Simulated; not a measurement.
# CuO6TeBa2, PBE +U: a self-consistent calculation at fixed positions

Program: an electronic-structure code (development build), plane waves with its own PAW datasets. The cell is strained, with displaced atoms. It was generated, and needn't be a real material.

## Input

Lengths are in Å, energies in eV and positions fractional. Keys for the starting density, mixing and convergence are left out.

```yaml
crystal:
  lattice:
    - [-0.02624, 5.851484, -0.052135]
    - [5.443377, -0.02624, 0.054468]
    - [2.666465, 2.952922, -4.365967]
  atoms:
    - { symbol: Cu, position: [0.033696, 0.041372, 0.97987] }
    - { symbol: O, position: [0.251834, 0.277315, 0.996408] }
    - { symbol: O, position: [0.263636, 0.76899, 0.015747] }
    - { symbol: O, position: [0.752589, 0.774994, 0.978985] }
    - { symbol: O, position: [0.732188, 0.237361, 0.0306] }
    - { symbol: Te, position: [0.523493, 0.518875, 0.951785] }
    - { symbol: O, position: [0.304201, 0.274218, 0.43195] }
    - { symbol: O, position: [0.707352, 0.727482, 0.577645] }
    - { symbol: Ba, position: [0.758818, 0.236635, 0.49476] }
    - { symbol: Ba, position: [0.255875, 0.727885, 0.505488] }
kpoints:
  mp_grid: { grid: [4, 4, 4], shift: [0.0, 0.0, 0.0] }
magnetization:
  spin_polarized: true
scf:
  occupations: { method: fermi_dirac }
hamiltonian:
  pseudopotentials: { kind: paw }
  xc: pbe
  hubbard:
    projectors: all-electron-ortho-atomic
    sites: [{ species: Cu, l: d, u_eff: 3.88 }]
basis:
  ecutwfc: 420
```

## Result

- Free energy: -28908.1437 eV per cell, -2890.8144 eV per atom (its zero depends on the PAW datasets)
- Energy extrapolated to zero smearing: -28908.1244 eV per cell
- Valence electrons: 91
- k-points at the start of the run: 36
- Spin: collinear
- Total spin moment of the cell: about 1.0 μB

Electrons near each atom are the smooth valence density's integral over a sphere (radii in Å: Cu 1.40, O 0.95, Te 1.40, Ba 1.40). The spheres may overlap, only waves up to 11 Å⁻¹ are summed, and the values aren't ionic charges. The spin moments are the program's own, from other spheres that don't overlap.

| Atom | Electrons | Spin moment, μB |
|---|---|---|
| Cu 1 | 18.72 | 0.54 |
| O 2 | 5.80 | 0.05 |
| O 3 | 5.67 | 0.08 |
| O 4 | 5.64 | 0.06 |
| O 5 | 5.67 | 0.08 |
| Te 6 | 15.67 | 0.00 |
| O 7 | 5.61 | 0.09 |
| O 8 | 6.00 | 0.01 |
| Ba 9 | 7.42 | 0.00 |
| Ba 10 | 7.41 | 0.00 |

Eigenvalues of the Hubbard occupation matrices (spin up; spin down):

- Cu 1 3d: 0.98 0.98 1.00 1.00 1.00; 0.48 0.97 1.00 1.00 1.00

Long-wave Fourier components of the smooth valence density, as its integral over the cell times exp(-iG·r), in electrons:

| h k l | d, Å | Re | Im |
|---|---|---|---|
| 1 0 1 | 4.901 | 2.04 | -3.07 |
| 1 0 0 | 4.821 | 0.03 | -1.68 |
| 0 1 0 | 4.660 | 3.17 | -2.87 |
| 0 1 1 | 4.579 | 1.16 | -4.15 |
| 0 0 1 | 4.366 | 27.6 | 5.10 |
| 1 -1 0 | 4.003 | 26.9 | 3.00 |
| 1 1 1 | 3.967 | 25.8 | -6.93 |
| 1 -1 1 | 2.990 | 20.8 | 7.49 |
| 1 1 0 | 2.939 | 19.9 | -6.59 |
| 1 1 2 | 2.933 | 20.6 | -1.30 |
| 2 0 1 | 2.925 | 20.3 | -5.03 |
| 1 -1 -1 | 2.912 | 21.9 | -5.99 |
| 0 2 1 | 2.721 | 18.7 | -0.22 |
| 1 0 2 | 2.625 | 9.73 | -3.60 |

This state isn't known to be the ground state.
